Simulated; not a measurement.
# Ni2VB4, PBE: a self-consistent calculation at fixed positions

Program: an electronic-structure code (development build), plane waves with its own PAW datasets. The cell is a known structure type with other elements put in, then strained and with its atoms displaced. It was generated, and needn't be a real material.

## Input

Lengths are in Å, energies in eV and positions fractional. Keys for the starting density, mixing and convergence are left out.

```yaml
crystal:
  lattice:
    - [0.009965, 0.002332, 2.982504]
    - [3.083795, 0.00188, 0.010166]
    - [1.540753, 6.222083, -1.481311]
  atoms:
    - { symbol: Ni, position: [0.162527, 0.8043, 0.370222] }
    - { symbol: Ni, position: [0.786619, 0.140109, 0.638901] }
    - { symbol: V, position: [0.454734, 0.025864, 0.981284] }
    - { symbol: B, position: [0.349727, 0.580205, 0.755553] }
    - { symbol: B, position: [0.589187, 0.422887, 0.245816] }
    - { symbol: B, position: [0.920687, 0.54855, 0.865111] }
    - { symbol: B, position: [0.050808, 0.453357, 0.122163] }
kpoints:
  mp_grid: { grid: [6, 6, 3], shift: [0.0, 0.5, 0.0] }
magnetization:
  spin_polarized: false
scf:
  occupations: { method: fermi_dirac }
  lower_state_search: "off"
hamiltonian:
  pseudopotentials: { kind: paw }
  xc: pbe
basis:
  ecutwfc: 420
```

## Result

- Free energy: -15217.2254 eV per cell, -2173.8893 eV per atom (its zero depends on the PAW datasets)
- Energy extrapolated to zero smearing: -15217.1774 eV per cell
- Valence electrons: 61
- k-points at the start of the run: 54
- Spin: not polarised

Electrons near each atom are the smooth valence density's integral over a sphere (radii in Å: Ni 1.38, V 1.40, B 1.15). The spheres may overlap, only waves up to 11 Å⁻¹ are summed, and the values aren't ionic charges.

| Atom | Electrons |
|---|---|
| Ni 1 | 17.93 |
| Ni 2 | 18.09 |
| V 3 | 13.23 |
| B 4 | 3.57 |
| B 5 | 3.31 |
| B 6 | 3.96 |
| B 7 | 3.76 |

Long-wave Fourier components of the smooth valence density, as its integral over the cell times exp(-iG·r), in electrons:

| h k l | d, Å | Re | Im |
|---|---|---|---|
| 0 0 1 | 6.222 | -7.12 | 2.14 |
| 0 0 2 | 3.111 | 2.00 | 2.25 |
| 0 1 1 | 2.994 | 13.1 | 0.81 |
| 0 1 0 | 2.992 | 16.2 | 1.01 |
| 1 0 0 | 2.901 | 2.81 | -0.88 |
| 1 0 -1 | 2.899 | 4.18 | 0.58 |
| 0 1 2 | 2.476 | -14.1 | -2.25 |
| 0 1 -1 | 2.473 | -16.7 | -6.80 |
| 1 0 1 | 2.423 | -27.1 | -5.42 |
| 1 0 -2 | 2.420 | -27.7 | -5.08 |
| 1 1 0 | 2.151 | 14.4 | 6.65 |
| 1 -1 -1 | 2.137 | 16.0 | -1.51 |
| 0 0 3 | 2.074 | 21.9 | 0.39 |
| 1 1 1 | 2.034 | -21.8 | -6.28 |

This state isn't known to be the ground state.
